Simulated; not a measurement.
# Mo6Os2, a composed functional: a self-consistent calculation at fixed positions

Program: an electronic-structure code (development build), plane waves with its own PAW datasets. The cell is strained, with displaced atoms. It was generated, and needn't be a real material.

## Input

Lengths are in Å, energies in eV and positions fractional. Keys for the starting density, mixing and convergence are left out.

```yaml
crystal:
  lattice:
    - [4.917683, 0.061717, 0.028933]
    - [0.061717, 5.084301, 0.004351]
    - [0.028933, 0.004351, 4.910192]
  atoms:
    - { symbol: Mo, position: [0.243917, 0.025279, 0.481055] }
    - { symbol: Mo, position: [0.505325, 0.750529, 0.998725] }
    - { symbol: Mo, position: [0.754236, 0.006023, 0.527273] }
    - { symbol: Mo, position: [0.477341, 0.240285, 0.020675] }
    - { symbol: Mo, position: [0.007625, 0.499006, 0.742687] }
    - { symbol: Mo, position: [0.990369, 0.515966, 0.237927] }
    - { symbol: Os, position: [0.988536, 0.002528, 0.026247] }
    - { symbol: Os, position: [0.527287, 0.500112, 0.525428] }
kpoints:
  mp_grid: { grid: [4, 4, 4], shift: [0.0, 0.0, 0.5] }
magnetization:
  spin_polarized: false
scf:
  occupations: { method: fermi_dirac }
  lower_state_search: "off"
hamiltonian:
  pseudopotentials: { kind: paw }
  xc: { exchange: r2scan, correlation: pbe }
basis:
  ecutwfc: 500
```

## Result

- Free energy: -52592.1051 eV per cell, -6574.0131 eV per atom (its zero depends on the PAW datasets)
- Energy extrapolated to zero smearing: -52591.9861 eV per cell
- Valence electrons: 116
- k-points at the start of the run: 32
- Spin: not polarised

Electrons near each atom are the smooth valence density's integral over a sphere (radii in Å: Mo 1.40, Os 1.40). The spheres may overlap, only waves up to 11 Å⁻¹ are summed, and the values aren't ionic charges.

| Atom | Electrons |
|---|---|
| Mo 1 | 12.95 |
| Mo 2 | 12.88 |
| Mo 3 | 12.96 |
| Mo 4 | 12.90 |
| Mo 5 | 12.96 |
| Mo 6 | 12.97 |
| Os 7 | 15.14 |
| Os 8 | 15.09 |

Long-wave Fourier components of the smooth valence density, as its integral over the cell times exp(-iG·r), in electrons:

| h k l | d, Å | Re | Im |
|---|---|---|---|
| 0 1 0 | 5.083 | 0.63 | -1.33 |
| 1 0 0 | 4.916 | 0.95 | 2.05 |
| 0 0 1 | 4.910 | 0.48 | -0.82 |
| 1 1 0 | 3.578 | 0.30 | -0.64 |
| 0 1 1 | 3.534 | 3.06 | -1.33 |
| 0 1 -1 | 3.529 | 3.90 | 4.84 |
| 1 0 1 | 3.495 | 0.56 | -4.12 |
| 1 -1 0 | 3.491 | 5.69 | -1.63 |
| 1 0 -1 | 3.454 | 4.42 | 0.42 |
| 1 1 1 | 2.905 | -2.33 | 2.12 |
| 1 1 -1 | 2.879 | -0.67 | 1.48 |
| 1 -1 1 | 2.855 | -5.01 | 1.67 |
| 1 -1 -1 | 2.835 | 3.60 | 2.49 |
| 0 2 0 | 2.542 | 27.3 | -4.65 |

This state isn't known to be the ground state.
